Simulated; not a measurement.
# W2C2, LDA: a self-consistent calculation at fixed positions

Program: an electronic-structure code (development build), plane waves with its own PAW datasets. The cell matches entry 9013303 of the Crystallography Open Database, at 0.991 times its volume per atom.

## Input

Lengths are in Å, energies in eV and positions fractional. Keys for the starting density, mixing and convergence are left out.

```yaml
crystal:
  lattice:
    - [2.89286272, 0.0, 0.0]
    - [-1.44643136, 2.50529687, 0.0]
    - [0.0, 0.0, 5.64417255]
  atoms:
    - { symbol: W, position: [0.0, 0.0, 0.0], spin: 1, spin_axis: [-0.95235, 0.15057, 0.26526] }
    - { symbol: W, position: [0.0, 0.0, 0.5], spin: 1, spin_axis: [-0.25878, -0.90226, 0.3449] }
    - { symbol: C, position: [0.66667, 0.33333, 0.25] }
    - { symbol: C, position: [0.66667, 0.33333, 0.75] }
kpoints:
  mp_grid: { grid: [7, 7, 3], shift: [0.0, 0.0, 0.5] }
magnetization:
  noncollinear: true
  spin_orbit: false
scf:
  occupations: { method: fermi_dirac, width: 0.0963 }
hamiltonian:
  pseudopotentials: { kind: paw }
  xc: lda
basis:
  ecutwfc: 420
```

## Result

- Free energy: -20746.6885 eV per cell, -5186.6721 eV per atom (its zero depends on the PAW datasets)
- Energy extrapolated to zero smearing: -20746.6769 eV per cell
- Valence electrons: 36
- k-points at the start of the run: 16
- Spin: spinor wavefunctions, with every site's spin moment under 0.01 μB

Electrons near each atom are the smooth valence density's integral over a sphere (radii in Å: W 1.40, C 1.06). The spheres may overlap, only waves up to 11 Å⁻¹ are summed, and the values aren't ionic charges.

| Atom | Electrons |
|---|---|
| W 1 | 13.07 |
| W 2 | 13.07 |
| C 3 | 4.10 |
| C 4 | 4.10 |

Long-wave Fourier components of the smooth valence density, as its integral over the cell times exp(-iG·r), in electrons:

| h k l | d, Å | Re | Im |
|---|---|---|---|
| 0 0 2 | 2.822 | 9.20 | 0.00 |
| 1 0 0 | 2.505 | 9.67 | 3.21 |
| 0 1 0 | 2.505 | 9.67 | -3.21 |
| 1 -1 0 | 2.505 | 9.67 | -3.21 |
| 0 1 2 | 1.873 | 7.75 | 1.82 |
| 0 1 -2 | 1.873 | 7.75 | 1.82 |
| 1 0 2 | 1.873 | 7.75 | -1.82 |
| 1 0 -2 | 1.873 | 7.75 | -1.82 |
| 1 -1 2 | 1.873 | 7.75 | 1.82 |
| 1 -1 -2 | 1.873 | 7.75 | 1.82 |
| 1 1 0 | 1.446 | 4.03 | 0.00 |
| 2 -1 0 | 1.446 | 4.03 | 0.00 |
| 1 -2 0 | 1.446 | 4.03 | 0.00 |
| 0 0 4 | 1.411 | 3.62 | 0.00 |

This state isn't known to be the ground state.
